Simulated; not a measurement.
# Nb3Si6, a composed functional +U: a self-consistent calculation at fixed positions

Program: an electronic-structure code (development build), plane waves with its own PAW datasets. The cell is a known structure type with other elements put in, at an estimated volume. It was generated, and needn't be a real material.

## Input

Lengths are in Å, energies in eV and positions fractional. Keys for the starting density, mixing and convergence are left out.

```yaml
crystal:
  lattice:
    - [2.39607977, 4.15012827, 0.0]
    - [-2.39607977, 4.15012827, 0.0]
    - [0.0, 0.0, 7.3941157]
  atoms:
    - { symbol: Nb, position: [0.5, 0.5, 0.5] }
    - { symbol: Nb, position: [0.5, 0.0, 0.83333] }
    - { symbol: Nb, position: [0.0, 0.5, 0.16667] }
    - { symbol: Si, position: [0.167, 0.167, 0.5] }
    - { symbol: Si, position: [0.833, 0.334, 0.83333] }
    - { symbol: Si, position: [0.666, 0.167, 0.16667] }
    - { symbol: Si, position: [0.833, 0.833, 0.5] }
    - { symbol: Si, position: [0.167, 0.666, 0.83333] }
    - { symbol: Si, position: [0.334, 0.833, 0.16667] }
kpoints:
  mp_grid: { grid: [4, 4, 3], shift: [0.0, 0.0, 0.5] }
magnetization:
  spin_polarized: false
scf:
  occupations: { method: fermi_dirac }
  lower_state_search: "off"
hamiltonian:
  pseudopotentials: { kind: paw }
  xc: { exchange: b88, correlation: pbe }
  hubbard:
    projectors: all-electron-ortho-atomic
    sites: [{ species: Nb, l: d, u_eff: 2.66 }]
basis:
  ecutwfc: 420
```

## Result

- Free energy: -17526.1989 eV per cell, -1947.3554 eV per atom (its zero depends on the PAW datasets)
- Energy extrapolated to zero smearing: -17526.1249 eV per cell
- Valence electrons: 63
- k-points at the start of the run: 8
- Spin: not polarised

Electrons near each atom are the smooth valence density's integral over a sphere (radii in Å: Nb 1.40, Si 1.40). The spheres may overlap, only waves up to 11 Å⁻¹ are summed, and the values aren't ionic charges.

| Atom | Electrons |
|---|---|
| Nb 1 | 11.36 |
| Nb 2 | 11.36 |
| Nb 3 | 11.36 |
| Si 4 | 3.37 |
| Si 5 | 3.37 |
| Si 6 | 3.37 |
| Si 7 | 3.37 |
| Si 8 | 3.37 |
| Si 9 | 3.37 |

Eigenvalues of the Hubbard occupation matrices (for one spin):

- Nb 1 4d: 0.40 0.44 0.45 0.48 0.50
- Nb 2 4d: 0.40 0.44 0.45 0.48 0.50
- Nb 3 4d: 0.40 0.44 0.45 0.48 0.50

Long-wave Fourier components of the smooth valence density, as its integral over the cell times exp(-iG·r), in electrons:

| h k l | d, Å | Re | Im |
|---|---|---|---|
| 0 1 0 | 4.150 | -6.97 | 0.00 |
| 1 0 0 | 4.150 | -6.97 | 0.00 |
| 1 1 0 | 4.150 | -6.97 | 0.00 |
| 0 1 1 | 3.619 | 6.50 | 11.3 |
| 0 1 -1 | 3.619 | 6.50 | -11.3 |
| 1 0 1 | 3.619 | 6.50 | -11.3 |
| 1 0 -1 | 3.619 | 6.50 | 11.3 |
| 1 1 1 | 3.619 | -13.0 | 0.00 |
| 1 1 -1 | 3.619 | -13.0 | 0.00 |
| 0 1 2 | 2.761 | -5.35 | 9.26 |
| 0 1 -2 | 2.761 | -5.35 | -9.26 |
| 1 0 2 | 2.761 | -5.35 | -9.26 |
| 1 0 -2 | 2.761 | -5.35 | 9.26 |
| 1 1 2 | 2.761 | 10.7 | 0.00 |

This state isn't known to be the ground state.
